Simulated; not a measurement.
# CH4, BLYP: a self-consistent calculation at fixed positions

Program: an electronic-structure code (development build), plane waves with its own PAW datasets. The system is an isolated atom, molecule or cluster in a periodic box.

## Input

Lengths are in Å, energies in eV and positions fractional. Keys for the starting density, mixing and convergence are left out.

```yaml
crystal:
  lattice:
    - [11.922267, 0.0, 0.0]
    - [0.0, 11.888822, 0.0]
    - [0.0, 0.0, 11.932287]
  atoms:
    - { symbol: C, position: [0.511489278, 0.503715089, 0.526329465] }
    - { symbol: H, position: [0.436087435, 0.491799232, 0.557977157] }
    - { symbol: H, position: [0.55393613, 0.562685802, 0.56427876] }
    - { symbol: H, position: [0.488699763, 0.53855954, 0.43572124] }
    - { symbol: H, position: [0.563912565, 0.437314198, 0.516284887] }
kpoints:
  mp_grid: { grid: [1, 1, 1], shift: [0.0, 0.0, 0.0] }
magnetization:
  spin_polarized: false
scf:
  occupations: { method: fermi_dirac, width: 0.0131 }
  lower_state_search: "off"
hamiltonian:
  pseudopotentials: { kind: paw }
  xc: blyp
basis:
  ecutwfc: 420
```

## Result

- Free energy: -315.9355 eV per cell, -63.1871 eV per atom (its zero depends on the PAW datasets)
- Energy extrapolated to zero smearing: -315.9355 eV per cell
- Valence electrons: 8
- k-points at the start of the run: 1
- Spin: not polarised

Electrons near each atom are the smooth valence density's integral over a sphere (radii in Å: C 1.06, H 0.66). The spheres may overlap, only waves up to 11 Å⁻¹ are summed, and the values aren't ionic charges.

| Atom | Electrons |
|---|---|
| C 1 | 4.82 |
| H 2 | 1.02 |
| H 3 | 1.03 |
| H 4 | 0.77 |
| H 5 | 0.97 |

Long-wave Fourier components of the smooth valence density, as its integral over the cell times exp(-iG·r), in electrons:

| h k l | d, Å | Re | Im |
|---|---|---|---|
| 0 0 1 | 11.932 | -7.48 | 1.07 |
| 1 0 0 | 11.922 | -7.55 | 0.53 |
| 0 1 0 | 11.889 | -7.58 | 0.27 |
| 1 0 1 | 8.434 | 6.97 | -1.51 |
| 1 0 -1 | 8.434 | 7.16 | 0.48 |
| 0 1 1 | 8.422 | 7.08 | -1.24 |
| 0 1 -1 | 8.422 | 7.10 | 0.79 |
| 1 1 0 | 8.418 | 7.16 | -0.74 |
| 1 -1 0 | 8.418 | 7.15 | -0.20 |
| 1 1 1 | 6.879 | -6.63 | 1.59 |
| 1 1 -1 | 6.879 | -6.80 | -0.22 |
| 1 -1 1 | 6.879 | -6.61 | 1.21 |
| 1 -1 -1 | 6.879 | -6.76 | -0.76 |
| 0 0 2 | 5.966 | 6.11 | -1.90 |

This state isn't known to be the ground state.
